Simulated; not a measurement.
# NiO2Ag2, r2SCAN with spin-orbit coupling: a self-consistent calculation at fixed positions

Program: an electronic-structure code (development build), plane waves with its own PAW datasets. The cell is strained, with displaced atoms. It was generated, and needn't be a real material.

## Input

Lengths are in Å, energies in eV and positions fractional. Keys for the starting density, mixing and convergence are left out.

```yaml
crystal:
  lattice:
    - [-0.032023, 2.771996, 0.071202]
    - [2.635082, -1.413732, -0.056448]
    - [-0.822711, 1.19908, -8.088935]
  atoms:
    - { symbol: Ni, position: [0.998262, 0.004161, 0.980874], spin: 2, spin_axis: [-0.01155, 0.9996, 0.02568] }
    - { symbol: O, position: [0.41053, 0.646372, 0.871637] }
    - { symbol: O, position: [0.621297, 0.321468, 0.095869] }
    - { symbol: Ag, position: [0.72192, 0.233008, 0.654262] }
    - { symbol: Ag, position: [0.187933, 0.798521, 0.357724] }
kpoints:
  mp_grid: { grid: [7, 7, 3], shift: [0.5, 0.0, 0.0] }
magnetization:
  noncollinear: true
  spin_orbit: true
scf:
  occupations: { method: fermi_dirac }
hamiltonian:
  pseudopotentials: { kind: paw_fr }
  xc: r2scan
basis:
  ecutwfc: 500
```

## Result

- Free energy: -22170.7163 eV per cell, -4434.1433 eV per atom (its zero depends on the PAW datasets)
- Energy extrapolated to zero smearing: -22170.7018 eV per cell
- Valence electrons: 68
- k-points at the start of the run: 147
- Spin: spinor wavefunctions
- Total spin moment of the cell: about (0.0, 0.8, 0.0) μB

Electrons near each atom are the smooth valence density's integral over a sphere (radii in Å: Ni 1.38, O 0.95, Ag 1.40). The spheres may overlap, only waves up to 11 Å⁻¹ are summed, and the values aren't ionic charges. The spin moments are the program's own, under a smooth weight round each atom that overlaps its neighbours', so an atom can show some of a neighbour's spin and they needn't add up to the total.

| Atom | Electrons | Spin moment (x, y, z), μB |
|---|---|---|
| Ni 1 | 19.10 | -0.01, 0.75, 0.02 |
| O 2 | 5.79 | 0.00, 0.15, 0.00 |
| O 3 | 5.71 | 0.00, 0.15, 0.00 |
| Ag 4 | 18.09 | 0.00, 0.00, 0.00 |
| Ag 5 | 18.00 | 0.00, 0.00, 0.00 |

Long-wave Fourier components of the smooth valence density, as the integral over the cell of the density times exp(-iG·r), in electrons:

| h k l | d, Å | Re | Im |
|---|---|---|---|
| 0 0 1 | 8.123 | 4.50 | 3.74 |
| 0 0 2 | 4.061 | 7.77 | 4.54 |
| 0 0 3 | 2.708 | 29.6 | 0.73 |
| 0 1 0 | 2.608 | 12.9 | -1.21 |
| 0 1 -1 | 2.552 | -6.60 | -0.56 |
| 1 -1 0 | 2.445 | -7.54 | -6.93 |
| 1 -1 1 | 2.445 | 12.8 | 4.75 |
| 1 0 0 | 2.423 | 8.22 | 1.36 |
| 0 1 1 | 2.419 | 18.7 | -2.21 |
| 1 0 1 | 2.363 | -6.92 | -2.77 |
| 0 1 -2 | 2.292 | 34.0 | -3.99 |
| 1 0 -1 | 2.283 | 18.3 | 4.74 |
| 1 -1 -1 | 2.250 | 29.6 | 4.38 |
| 1 -1 2 | 2.249 | 14.5 | 6.46 |

This state isn't known to be the ground state.
